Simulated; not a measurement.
# Cl6HfTe4, a composed functional: a self-consistent calculation at fixed positions

Program: an electronic-structure code (development build), plane waves with its own PAW datasets. The cell is a known structure type with other elements put in, at an estimated volume, with no exact symmetry. It was generated, and needn't be a real material.

## Input

Lengths are in Å, energies in eV and positions fractional. Keys for the starting density, mixing and convergence are left out.

```yaml
crystal:
  lattice:
    - [7.09406223, 0.11294796, -0.07072269]
    - [0.76924189, 6.82939048, -0.1817615]
    - [1.992961, 1.85849861, 7.45238371]
  atoms:
    - { symbol: Cl, position: [0.131746, 0.645873, 0.110608] }
    - { symbol: Cl, position: [0.885326, 0.347313, 0.883681] }
    - { symbol: Hf, position: [0.998189, 0.008841, 9.2e-05] }
    - { symbol: Cl, position: [0.224976, 0.019021, 0.699388] }
    - { symbol: Cl, position: [0.790457, 0.975431, 0.30892] }
    - { symbol: Cl, position: [0.279618, 0.127882, 0.082912] }
    - { symbol: Cl, position: [0.735435, 0.880517, 0.910232] }
    - { symbol: Te, position: [0.506185, 0.416544, 0.28795] }
    - { symbol: Te, position: [0.498593, 0.590919, 0.717153] }
    - { symbol: Te, position: [0.277015, 0.683401, 0.454207] }
    - { symbol: Te, position: [0.711343, 0.321354, 0.548306] }
kpoints:
  mp_grid: { grid: [3, 3, 3], shift: [0.0, 0.0, 0.0] }
magnetization:
  spin_polarized: false
scf:
  occupations: { method: cold, width: 0.0893 }
  lower_state_search: "off"
hamiltonian:
  pseudopotentials: { kind: paw }
  xc: { exchange: { pbe: 0.23, slater: 0.77 }, correlation: pbesol }
basis:
  ecutwfc: 420
```

## Result

- Free energy: -49044.8034 eV per cell, -4458.6185 eV per atom (its zero depends on the PAW datasets)
- Energy extrapolated to zero smearing: -49044.8034 eV per cell
- Valence electrons: 132
- k-points at the start of the run: 14
- Spin: not polarised

Electrons near each atom are the smooth valence density's integral over a sphere (radii in Å: Cl 1.28, Hf 1.40, Te 1.40). The spheres may overlap, only waves up to 11 Å⁻¹ are summed, and the values aren't ionic charges.

| Atom | Electrons |
|---|---|
| Cl 1 | 6.12 |
| Cl 2 | 6.18 |
| Hf 3 | 23.87 |
| Cl 4 | 6.15 |
| Cl 5 | 6.15 |
| Cl 6 | 6.13 |
| Cl 7 | 6.15 |
| Te 8 | 13.97 |
| Te 9 | 13.95 |
| Te 10 | 13.93 |
| Te 11 | 13.98 |

Long-wave Fourier components of the smooth valence density, as its integral over the cell times exp(-iG·r), in electrons:

| h k l | d, Å | Re | Im |
|---|---|---|---|
| 0 0 1 | 7.516 | 6.21 | 0.80 |
| 1 0 0 | 6.859 | -0.77 | -0.08 |
| 0 1 0 | 6.662 | 1.47 | -0.74 |
| 1 0 1 | 5.746 | 30.4 | -0.65 |
| 0 1 1 | 5.614 | 33.2 | -1.27 |
| 1 1 0 | 4.967 | 61.8 | -0.70 |
| 1 1 1 | 4.934 | 14.4 | -1.74 |
| 1 -1 0 | 4.611 | 21.7 | 1.00 |
| 1 0 -1 | 4.582 | 41.9 | -0.04 |
| 0 1 -1 | 4.530 | 36.6 | -2.03 |
| 1 -1 1 | 3.935 | 25.0 | 2.19 |
| 1 -1 -1 | 3.925 | 34.1 | 2.87 |
| 0 0 2 | 3.758 | 16.5 | 0.91 |
| 1 0 2 | 3.658 | 26.3 | 0.28 |

This state isn't known to be the ground state.
